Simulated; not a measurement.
# F16Ge4C, PBE: a self-consistent calculation at fixed positions

Program: an electronic-structure code (development build), plane waves with its own PAW datasets. The cell is a crystal's, with a point defect. It was generated, and needn't be a real material.

## Input

Lengths are in Å, energies in eV and positions fractional. Keys for the starting density, mixing and convergence are left out.

```yaml
crystal:
  lattice:
    - [-2.666442, 8.062114, 2.80614]
    - [2.739765, 2.777091, 8.222584]
    - [2.671789, 2.645185, -2.674234]
  atoms:
    - { symbol: F, position: [0.002015, 0.181739, 0.190252] }
    - { symbol: F, position: [0.512375, 0.668166, 0.161843] }
    - { symbol: F, position: [0.506218, 0.160152, 0.673055] }
    - { symbol: F, position: [0.994644, 0.687782, 0.702317] }
    - { symbol: F, position: [0.300612, 0.007062, 0.675029] }
    - { symbol: F, position: [0.827044, 0.500732, 0.664912] }
    - { symbol: F, position: [0.824349, 0.99607, 0.169875] }
    - { symbol: F, position: [0.332104, 0.494037, 0.186581] }
    - { symbol: F, position: [0.003408, 0.990938, 0.652862] }
    - { symbol: F, position: [0.491827, 0.50817, 0.661091] }
    - { symbol: F, position: [0.501015, 0.997001, 0.142454] }
    - { symbol: F, position: [0.994125, 0.506173, 0.164284] }
    - { symbol: F, position: [0.673422, 0.324968, 0.960987] }
    - { symbol: F, position: [0.174582, 0.830425, 0.00183] }
    - { symbol: F, position: [0.175406, 0.325309, 0.505925] }
    - { symbol: F, position: [0.662281, 0.83444, 0.521516] }
    - { symbol: Ge, position: [0.994263, 0.014526, 0.021204] }
    - { symbol: Ge, position: [0.511234, 0.489804, 0.008608] }
    - { symbol: Ge, position: [0.501794, 0.992631, 0.526801] }
    - { symbol: Ge, position: [0.99702, 0.515084, 0.519766] }
    - { symbol: C, position: [0.737159, 0.251703, 0.483622] }
kpoints:
  mp_grid: { grid: [3, 3, 4], shift: [0.0, 0.5, 0.0] }
magnetization:
  spin_polarized: false
scf:
  occupations: { method: fermi_dirac }
  lower_state_search: "off"
hamiltonian:
  pseudopotentials: { kind: paw }
  xc: pbe
basis:
  ecutwfc: 420
```

## Result

- Free energy: -30352.4186 eV per cell, -1445.3533 eV per atom (its zero depends on the PAW datasets)
- Energy extrapolated to zero smearing: -30352.2801 eV per cell
- Valence electrons: 172
- k-points at the start of the run: 19
- Spin: not polarised

Electrons near each atom are the smooth valence density's integral over a sphere (radii in Å: F 0.96, Ge 1.40, C 1.06). The spheres may overlap, only waves up to 11 Å⁻¹ are summed, and the values aren't ionic charges.

| Atom | Electrons |
|---|---|
| F 1 | 6.82 |
| F 2 | 6.79 |
| F 3 | 6.87 |
| F 4 | 6.80 |
| F 5 | 6.72 |
| F 6 | 6.82 |
| F 7 | 6.79 |
| F 8 | 6.79 |
| F 9 | 6.80 |
| F 10 | 6.79 |
| F 11 | 6.72 |
| F 12 | 6.82 |
| F 13 | 7.01 |
| F 14 | 6.79 |
| F 15 | 6.76 |
| F 16 | 7.00 |
| Ge 17 | 16.43 |
| Ge 18 | 17.47 |
| Ge 19 | 17.00 |
| Ge 20 | 16.45 |
| C 21 | 3.05 |

Long-wave Fourier components of the smooth valence density, as its integral over the cell times exp(-iG·r), in electrons:

| h k l | d, Å | Re | Im |
|---|---|---|---|
| 1 1 0 | 7.730 | 3.48 | -0.61 |
| 0 1 0 | 7.700 | 1.11 | -3.03 |
| 1 0 0 | 7.582 | -0.03 | 5.31 |
| 1 2 0 | 4.481 | -1.32 | -6.37 |
| 2 1 0 | 4.411 | -1.41 | 2.88 |
| 1 -1 0 | 4.394 | -1.52 | -1.75 |
| 0 1 -1 | 4.371 | 1.31 | 0.67 |
| 0 0 1 | 4.361 | -2.47 | 3.58 |
| 1 0 1 | 4.343 | -1.40 | -3.01 |
| 2 2 0 | 3.865 | 62.8 | -1.48 |
| 0 2 0 | 3.850 | 59.9 | -0.82 |
| 1 1 -1 | 3.802 | 58.8 | 3.20 |
| 1 1 1 | 3.794 | 57.4 | -4.00 |
| 2 0 0 | 3.791 | 58.8 | -2.88 |

This state isn't known to be the ground state.
